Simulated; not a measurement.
# Sb2Na2Ti2O, PBE +U: a self-consistent calculation at fixed positions

Program: an electronic-structure code (development build), plane waves with its own PAW datasets. The cell is a slab in vacuum. It was generated, and needn't be a real material.

## Input

Lengths are in Å, energies in eV and positions fractional. Keys for the starting density, mixing and convergence are left out.

```yaml
crystal:
  lattice:
    - [4.277156, 0.0, 0.0]
    - [-0.175309, 4.248377, 0.0]
    - [0.0, 0.0, 22.87380221]
  atoms:
    - { symbol: Sb, position: [0.227657, 0.25101, 0.41529421] }
    - { symbol: Sb, position: [0.193925, 0.273844, 0.58766954] }
    - { symbol: Na, position: [0.674105, 0.796503, 0.62839584] }
    - { symbol: Na, position: [0.713197, 0.752593, 0.37160416] }
    - { symbol: Ti, position: [0.686518, 0.295162, 0.50738354] }
    - { symbol: Ti, position: [0.22733, 0.808976, 0.49920275] }
    - { symbol: O, position: [0.684189, 0.770505, 0.50710743] }
kpoints:
  mp_grid: { grid: [4, 4, 1], shift: [0.5, 0.5, 0.0] }
magnetization:
  spin_polarized: true
scf:
  occupations: { method: fermi_dirac }
hamiltonian:
  pseudopotentials: { kind: paw }
  xc: pbe
  hubbard:
    projectors: all-electron-ortho-atomic
    sites: [{ species: Ti, l: d, u_eff: 4.47 }]
efield:
  axis: 3
  dipole_correction: true
basis:
  ecutwfc: 420
```

## Result

- Free energy: -21505.9224 eV per cell, -3072.2746 eV per atom (its zero depends on the PAW datasets)
- Energy extrapolated to zero smearing: -21505.8978 eV per cell
- Valence electrons: 78
- k-points at the start of the run: 8
- Spin: collinear
- Total spin moment of the cell: about 2.1 μB

Electrons near each atom are the smooth valence density's integral over a sphere (radii in Å: Sb 1.40, Na 1.40, Ti 1.40, O 0.95). The spheres may overlap, only waves up to 11 Å⁻¹ are summed, and the values aren't ionic charges. The spin moments are the program's own, from other spheres that don't overlap.

| Atom | Electrons | Spin moment, μB |
|---|---|---|
| Sb 1 | 13.29 | -0.09 |
| Sb 2 | 13.32 | -0.09 |
| Na 3 | 8.25 | -0.01 |
| Na 4 | 8.23 | -0.01 |
| Ti 5 | 10.92 | 0.83 |
| Ti 6 | 10.96 | 0.77 |
| O 7 | 5.74 | -0.07 |

Long-wave Fourier components of the smooth valence density, as its integral over the cell times exp(-iG·r), in electrons:

| h k l | d, Å | Re | Im |
|---|---|---|---|
| 0 0 1 | 22.874 | -67.5 | 1.00 |
| 0 0 2 | 11.437 | 41.6 | -1.73 |
| 0 0 3 | 7.625 | -13.2 | 2.07 |
| 0 0 4 | 5.718 | -4.95 | -2.12 |
| 0 0 5 | 4.575 | 7.54 | 2.10 |
| 1 0 0 | 4.274 | -3.93 | -4.13 |
| 0 1 0 | 4.248 | 1.90 | -3.30 |
| 1 0 1 | 4.201 | 2.85 | 4.82 |
| 1 0 -1 | 4.201 | 3.49 | 5.31 |
| 0 1 1 | 4.177 | -0.92 | 4.85 |
| 0 1 -1 | 4.177 | -2.02 | 3.84 |
| 1 0 2 | 4.003 | -0.63 | -6.27 |
| 1 0 -2 | 4.003 | -2.54 | -6.57 |
| 0 1 2 | 3.982 | -0.28 | -6.30 |

This state isn't known to be the ground state.
